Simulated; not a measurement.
# Sb5YbRh, PBE: a self-consistent calculation at fixed positions

Program: an electronic-structure code (development build), plane waves with its own PAW datasets. The cell is a known structure type with other elements put in, at an estimated volume. It was generated, and needn't be a real material.

## Input

Lengths are in Å, energies in eV and positions fractional. Keys for the starting density, mixing and convergence are left out.

```yaml
crystal:
  lattice:
    - [4.64280617, 0.0, 0.0]
    - [0.0, 4.64280617, 0.0]
    - [0.0, 0.0, 7.51909793]
  atoms:
    - { symbol: Sb, position: [0.5, 0.5, 0.0], spin: 0.0 }
    - { symbol: Yb, position: [0.0, 0.0, 0.0], spin: 1.0 }
    - { symbol: Rh, position: [0.0, 0.0, 0.5], spin: -1.0 }
    - { symbol: Sb, position: [0.5, 0.0, 0.30078], spin: 0.0 }
    - { symbol: Sb, position: [0.0, 0.5, 0.30078], spin: 0.0 }
    - { symbol: Sb, position: [0.5, 0.0, 0.69922], spin: 0.0 }
    - { symbol: Sb, position: [0.0, 0.5, 0.69922], spin: 0.0 }
kpoints:
  mp_grid: { grid: [4, 4, 3], shift: [0.5, 0.5, 0.0] }
magnetization:
  spin_polarized: true
scf:
  occupations: { method: fermi_dirac, width: 0.0443 }
hamiltonian:
  pseudopotentials: { kind: paw }
  xc: pbe
basis:
  ecutwfc: 420
```

## Result

- Free energy: -52621.4140 eV per cell, -7517.3449 eV per atom (its zero depends on the PAW datasets)
- Energy extrapolated to zero smearing: -52621.3969 eV per cell
- Valence electrons: 116
- k-points at the start of the run: 6
- Spin: collinear, with every site's spin moment under 0.01 μB

Electrons near each atom are the smooth valence density's integral over a sphere (radii in Å: Sb 1.40, Yb 1.40, Rh 1.40). The spheres may overlap, only waves up to 11 Å⁻¹ are summed, and the values aren't ionic charges.

| Atom | Electrons |
|---|---|
| Sb 1 | 13.10 |
| Yb 2 | 22.12 |
| Rh 3 | 16.42 |
| Sb 4 | 13.15 |
| Sb 5 | 13.15 |
| Sb 6 | 13.15 |
| Sb 7 | 13.15 |

Long-wave Fourier components of the smooth valence density, as its integral over the cell times exp(-iG·r), in electrons:

| h k l | d, Å | Re | Im |
|---|---|---|---|
| 0 0 1 | 7.519 | 3.09 | 0.00 |
| 0 1 0 | 4.643 | 22.2 | 0.00 |
| 1 0 0 | 4.643 | 22.2 | 0.00 |
| 0 1 1 | 3.950 | -4.85 | 0.00 |
| 0 1 -1 | 3.950 | -4.85 | 0.00 |
| 1 0 1 | 3.950 | -4.85 | 0.00 |
| 1 0 -1 | 3.950 | -4.85 | 0.00 |
| 0 0 2 | 3.760 | 7.90 | 0.00 |
| 1 1 0 | 3.283 | 0.27 | 0.00 |
| 1 -1 0 | 3.283 | 0.27 | 0.00 |
| 1 1 1 | 3.009 | 25.6 | 0.00 |
| 1 1 -1 | 3.009 | 25.6 | 0.00 |
| 1 -1 1 | 3.009 | 25.6 | 0.00 |
| 1 -1 -1 | 3.009 | 25.6 | 0.00 |

This state isn't known to be the ground state.
